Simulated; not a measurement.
# CrTiS2, PBE: a self-consistent calculation at fixed positions

Program: an electronic-structure code (development build), plane waves with its own PAW datasets. The cell is a known structure type with other elements put in, at an estimated volume. It was generated, and needn't be a real material.

## Input

Lengths are in Å, energies in eV and positions fractional. Keys for the starting density, mixing and convergence are left out.

```yaml
crystal:
  lattice:
    - [0.0, -1.798692, 2.974941]
    - [0.893904, -3.359543, 0.0]
    - [6.760001, 0.0, 0.0]
  atoms:
    - { symbol: Cr, position: [0.0, 0.0, 0.0] }
    - { symbol: Ti, position: [0.5, 0.0, 0.5] }
    - { symbol: S, position: [0.264, 0.472, 0.792] }
    - { symbol: S, position: [0.736, 0.528, 0.208] }
kpoints:
  mp_grid: { grid: [6, 6, 3], shift: [0.0, 0.0, 0.0] }
magnetization:
  spin_polarized: false
scf:
  occupations: { method: gaussian, width: 0.103 }
  lower_state_search: "off"
hamiltonian:
  pseudopotentials: { kind: paw }
  xc: pbe
basis:
  ecutwfc: 420
```

## Result

- Free energy: -7682.8271 eV per cell, -1920.7068 eV per atom (its zero depends on the PAW datasets)
- Energy extrapolated to zero smearing: -7682.7961 eV per cell
- Valence electrons: 38
- k-points at the start of the run: 34
- Spin: not polarised

Electrons near each atom are the smooth valence density's integral over a sphere (radii in Å: Cr 1.40, Ti 1.40, S 1.32). The spheres may overlap, only waves up to 11 Å⁻¹ are summed, and the values aren't ionic charges.

| Atom | Electrons |
|---|---|
| Cr 1 | 13.47 |
| Ti 2 | 10.56 |
| S 3 | 5.47 |
| S 4 | 5.47 |

Long-wave Fourier components of the smooth valence density, as its integral over the cell times exp(-iG·r), in electrons:

| h k l | d, Å | Re | Im |
|---|---|---|---|
| 0 0 1 | 6.455 | 4.77 | 0.00 |
| 0 0 2 | 3.228 | 12.4 | 0.00 |
| 1 0 0 | 2.975 | 1.70 | 0.00 |
| 1 1 0 | 2.975 | 1.70 | 0.00 |
| 0 1 1 | 2.975 | 1.70 | 0.00 |
| 1 0 -1 | 2.875 | 11.3 | 0.00 |
| 1 1 1 | 2.875 | 11.3 | 0.00 |
| 0 1 0 | 2.875 | 11.3 | 0.00 |
| 1 0 1 | 2.557 | 18.1 | 0.00 |
| 1 1 -1 | 2.557 | 18.1 | 0.00 |
| 0 1 2 | 2.557 | 18.1 | 0.00 |
| 1 0 -2 | 2.377 | 0.63 | 0.00 |
| 1 1 2 | 2.377 | 0.63 | 0.00 |
| 0 1 -1 | 2.377 | 0.63 | 0.00 |

This state isn't known to be the ground state.
